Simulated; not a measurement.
# Zn4S4, BLYP: a self-consistent calculation at fixed positions

Program: an electronic-structure code (development build), plane waves with its own PAW datasets. The cell is strained, with displaced atoms. It was generated, and needn't be a real material.

## Input

Lengths are in Å, energies in eV and positions fractional. Keys for the starting density, mixing and convergence are left out.

```yaml
crystal:
  lattice:
    - [3.78099, 0.093968, 0.03299]
    - [-1.809117, 3.301998, -0.004909]
    - [0.108048, 0.043815, 12.297541]
  atoms:
    - { symbol: Zn, position: [0.000277, 0.01299, 0.000819] }
    - { symbol: Zn, position: [0.015462, 0.991466, 0.498396] }
    - { symbol: Zn, position: [0.325764, 0.670793, 0.252762] }
    - { symbol: Zn, position: [0.676086, 0.337292, 0.750184] }
    - { symbol: S, position: [0.994986, 0.995557, 0.189373] }
    - { symbol: S, position: [0.996027, 0.003587, 0.685432] }
    - { symbol: S, position: [0.325889, 0.66228, 0.438016] }
    - { symbol: S, position: [0.677061, 0.335319, 0.937034] }
kpoints:
  mp_grid: { grid: [5, 5, 2], shift: [0.0, 0.5, 0.5] }
magnetization:
  spin_polarized: false
scf:
  occupations: { method: fermi_dirac, width: 0.0267 }
  lower_state_search: "off"
hamiltonian:
  pseudopotentials: { kind: paw }
  xc: blyp
basis:
  ecutwfc: 420
```

## Result

- Free energy: -16946.8577 eV per cell, -2118.3572 eV per atom (its zero depends on the PAW datasets)
- Energy extrapolated to zero smearing: -16946.8577 eV per cell
- Valence electrons: 72
- k-points at the start of the run: 25
- Spin: not polarised

Electrons near each atom are the smooth valence density's integral over a sphere (radii in Å: Zn 1.40, S 1.32). The spheres may overlap, only waves up to 11 Å⁻¹ are summed, and the values aren't ionic charges.

| Atom | Electrons |
|---|---|
| Zn 1 | 11.52 |
| Zn 2 | 11.58 |
| Zn 3 | 11.55 |
| Zn 4 | 11.53 |
| S 5 | 5.49 |
| S 6 | 5.50 |
| S 7 | 5.53 |
| S 8 | 5.50 |

Long-wave Fourier components of the smooth valence density, as its integral over the cell times exp(-iG·r), in electrons:

| h k l | d, Å | Re | Im |
|---|---|---|---|
| 0 0 1 | 12.296 | -0.33 | -0.20 |
| 0 0 2 | 6.148 | 0.01 | 0.49 |
| 0 0 3 | 4.099 | 0.52 | -0.15 |
| 1 0 0 | 3.361 | 13.2 | -0.62 |
| 0 1 0 | 3.346 | 11.9 | -0.02 |
| 1 0 1 | 3.257 | -17.7 | 5.98 |
| 0 1 1 | 3.234 | 17.3 | -6.59 |
| 1 0 -1 | 3.227 | 17.7 | 6.02 |
| 0 1 -1 | 3.223 | -17.2 | -5.50 |
| 1 -1 0 | 3.222 | 10.6 | -0.59 |
| 1 -1 1 | 3.126 | 16.2 | -2.62 |
| 1 -1 -1 | 3.108 | -16.1 | -2.75 |
| 0 0 4 | 3.074 | 34.1 | 10.7 |
| 1 0 2 | 2.972 | 19.2 | -6.46 |

This state isn't known to be the ground state.
